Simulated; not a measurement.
# IrB, PBE: a self-consistent calculation at fixed positions

Program: an electronic-structure code (development build), plane waves with its own PAW datasets. The system is an isolated atom, molecule or cluster in a periodic box.

## Input

Lengths are in Å, energies in eV and positions fractional. Keys for the starting density, mixing and convergence are left out.

```yaml
crystal:
  lattice:
    - [10.627258, 0.0, 0.0]
    - [0.0, 8.676115, 0.0]
    - [0.0, 0.0, 10.601579]
  atoms:
    - { symbol: Ir, position: [0.673295, 0.39052, 0.374681] }
    - { symbol: B, position: [0.773915, 0.378081, 0.620761] }
kpoints:
  mp_grid: { grid: [1, 1, 1], shift: [0.0, 0.0, 0.0] }
magnetization:
  spin_polarized: false
scf:
  occupations: { method: fermi_dirac }
  lower_state_search: "off"
hamiltonian:
  pseudopotentials: { kind: paw }
  xc: pbe
basis:
  ecutwfc: 420
```

## Result

- Free energy: -12079.3170 eV per cell, -6039.6585 eV per atom (its zero depends on the PAW datasets)
- Energy extrapolated to zero smearing: -12079.0734 eV per cell
- Valence electrons: 20
- k-points at the start of the run: 1
- Spin: not polarised

Electrons near each atom are the smooth valence density's integral over a sphere (radii in Å: Ir 1.40, B 1.15). The spheres may overlap, only waves up to 11 Å⁻¹ are summed, and the values aren't ionic charges.

| Atom | Electrons |
|---|---|
| Ir 1 | 15.32 |
| B 2 | 1.84 |

Long-wave Fourier components of the smooth valence density, as its integral over the cell times exp(-iG·r), in electrons:

| h k l | d, Å | Re | Im |
|---|---|---|---|
| 1 0 0 | 10.627 | -7.11 | 17.1 |
| 0 0 1 | 10.602 | -13.4 | -9.65 |
| 0 1 0 | 8.676 | -14.1 | -11.9 |
| 1 0 1 | 7.505 | 12.8 | -6.17 |
| 1 0 -1 | 7.505 | -3.19 | -16.8 |
| 1 1 0 | 6.721 | 15.3 | -7.88 |
| 1 -1 0 | 6.721 | -5.03 | -16.2 |
| 0 1 1 | 6.714 | 3.88 | 15.0 |
| 0 1 -1 | 6.714 | 15.1 | 0.93 |
| 1 1 1 | 5.676 | -13.1 | -3.21 |
| 1 1 -1 | 5.676 | -7.60 | 13.8 |
| 1 -1 1 | 5.676 | -5.70 | 11.9 |
| 1 -1 -1 | 5.676 | 12.4 | 10.1 |
| 2 0 0 | 5.314 | -10.1 | -10.9 |

This state isn't known to be the ground state.
